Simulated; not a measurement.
# SbGa2Er3Zn3, a composed functional: a self-consistent calculation at fixed positions

Program: an electronic-structure code (development build), plane waves with its own PAW datasets. The cell is a known structure type with other elements put in, then strained and with its atoms displaced. It was generated, and needn't be a real material.

## Input

Lengths are in Å, energies in eV and positions fractional. Keys for the starting density, mixing and convergence are left out.

```yaml
crystal:
  lattice:
    - [3.666884, 6.342273, 0.055646]
    - [-3.508108, 6.250603, 0.145301]
    - [-0.054667, 0.070741, 4.421297]
  atoms:
    - { symbol: Sb, position: [0.003419, 0.003824, 0.505652] }
    - { symbol: Ga, position: [0.32155, 0.335262, 0.996849] }
    - { symbol: Ga, position: [0.670985, 0.653626, 0.011594] }
    - { symbol: Er, position: [0.571268, 0.421754, 0.509798] }
    - { symbol: Er, position: [0.438891, 0.996539, 0.503062] }
    - { symbol: Er, position: [0.006228, 0.576665, 0.484509] }
    - { symbol: Zn, position: [0.256564, 0.737289, 0.007582] }
    - { symbol: Zn, position: [0.734285, 0.009922, 0.017574] }
    - { symbol: Zn, position: [0.990464, 0.268178, 0.017981] }
kpoints:
  mp_grid: { grid: [3, 3, 4], shift: [0.0, 0.0, 0.5] }
magnetization:
  spin_polarized: false
scf:
  occupations: { method: fermi_dirac }
  lower_state_search: "off"
hamiltonian:
  pseudopotentials: { kind: paw }
  xc: { exchange: { slater: 0.29, b88: 0.71 }, correlation: lyp }
basis:
  ecutwfc: 420
```

## Result

- Free energy: -59874.7827 eV per cell, -6652.7536 eV per atom (its zero depends on the PAW datasets)
- Energy extrapolated to zero smearing: -59873.9444 eV per cell
- Valence electrons: 143
- k-points at the start of the run: 18
- Spin: not polarised

Electrons near each atom are the smooth valence density's integral over a sphere (radii in Å: Sb 1.40, Ga 1.40, Er 1.40, Zn 1.40). The spheres may overlap, only waves up to 11 Å⁻¹ are summed, and the values aren't ionic charges.

| Atom | Electrons |
|---|---|
| Sb 1 | 13.22 |
| Ga 2 | 12.13 |
| Ga 3 | 12.10 |
| Er 4 | 20.01 |
| Er 5 | 20.02 |
| Er 6 | 20.03 |
| Zn 7 | 11.19 |
| Zn 8 | 11.18 |
| Zn 9 | 11.24 |

Long-wave Fourier components of the smooth valence density, as its integral over the cell times exp(-iG·r), in electrons:

| h k l | d, Å | Re | Im |
|---|---|---|---|
| 1 0 0 | 6.302 | -4.67 | 0.46 |
| 1 1 0 | 6.292 | -4.42 | 2.03 |
| 0 1 0 | 6.162 | -6.07 | -1.15 |
| 0 0 1 | 4.418 | -12.9 | -3.19 |
| 1 1 1 | 3.672 | 0.86 | 0.26 |
| 2 1 0 | 3.663 | 4.00 | 7.72 |
| 0 1 1 | 3.657 | 0.01 | -0.18 |
| 1 0 -1 | 3.628 | 0.91 | 3.21 |
| 1 0 1 | 3.607 | 3.10 | -2.92 |
| 1 -1 0 | 3.586 | -2.20 | -6.53 |
| 1 2 0 | 3.581 | 0.33 | -7.40 |
| 1 1 -1 | 3.562 | 0.79 | -4.37 |
| 0 1 -1 | 3.528 | -2.55 | -1.45 |
| 2 0 0 | 3.151 | 24.8 | -3.33 |

This state isn't known to be the ground state.
